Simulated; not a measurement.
# ZrCo3Ni2, PBE: a self-consistent calculation at fixed positions

Program: an electronic-structure code (development build), plane waves with its own PAW datasets. The cell is a known structure type with other elements put in, then strained and with its atoms displaced. It was generated, and needn't be a real material.

## Input

Lengths are in Å, energies in eV and positions fractional. Keys for the starting density, mixing and convergence are left out.

```yaml
crystal:
  lattice:
    - [2.414042, 4.313093, -0.017351]
    - [-2.489643, 4.356741, 0.032065]
    - [-0.030922, 0.005316, 3.137516]
  atoms:
    - { symbol: Zr, position: [0.960872, 0.010828, 0.008594] }
    - { symbol: Co, position: [0.478115, 0.536537, 0.490405] }
    - { symbol: Co, position: [0.506386, 0.005714, 0.491979] }
    - { symbol: Co, position: [0.992665, 0.499971, 0.506079] }
    - { symbol: Ni, position: [0.345172, 0.311303, 0.997175] }
    - { symbol: Ni, position: [0.666978, 0.681998, 0.993585] }
kpoints:
  mp_grid: { grid: [4, 4, 6], shift: [0.0, 0.0, 0.0] }
magnetization:
  spin_polarized: false
scf:
  occupations: { method: gaussian, width: 0.0151 }
  lower_state_search: "off"
hamiltonian:
  pseudopotentials: { kind: paw }
  xc: pbe
basis:
  ecutwfc: 420
```

## Result

- Free energy: -31238.6188 eV per cell, -5206.4365 eV per atom (its zero depends on the PAW datasets)
- Energy extrapolated to zero smearing: -31238.6183 eV per cell
- Valence electrons: 99
- k-points at the start of the run: 52
- Spin: not polarised

Electrons near each atom are the smooth valence density's integral over a sphere (radii in Å: Zr 1.40, Co 1.39, Ni 1.38). The spheres may overlap, only waves up to 11 Å⁻¹ are summed, and the values aren't ionic charges.

| Atom | Electrons |
|---|---|
| Zr 1 | 10.10 |
| Co 2 | 17.57 |
| Co 3 | 18.16 |
| Co 4 | 17.82 |
| Ni 5 | 19.11 |
| Ni 6 | 19.28 |

Long-wave Fourier components of the smooth valence density, as its integral over the cell times exp(-iG·r), in electrons:

| h k l | d, Å | Re | Im |
|---|---|---|---|
| 1 1 0 | 4.334 | -24.2 | 0.89 |
| 0 1 0 | 4.300 | -18.3 | 1.97 |
| 1 0 0 | 4.236 | -22.9 | 1.90 |
| 0 0 1 | 3.137 | -4.70 | -0.47 |
| 0 1 1 | 2.558 | 5.98 | -3.64 |
| 1 1 1 | 2.545 | 2.28 | 0.59 |
| 1 0 -1 | 2.540 | 3.00 | 1.15 |
| 1 1 -1 | 2.538 | 1.72 | 3.02 |
| 0 1 -1 | 2.512 | 6.08 | -1.83 |
| 1 2 0 | 2.509 | 18.0 | 6.03 |
| 1 0 1 | 2.502 | 2.34 | 3.26 |
| 2 1 0 | 2.470 | 17.2 | -2.35 |
| 1 -1 0 | 2.451 | 16.2 | 3.51 |
| 2 2 0 | 2.167 | 25.8 | -0.95 |

This state isn't known to be the ground state.
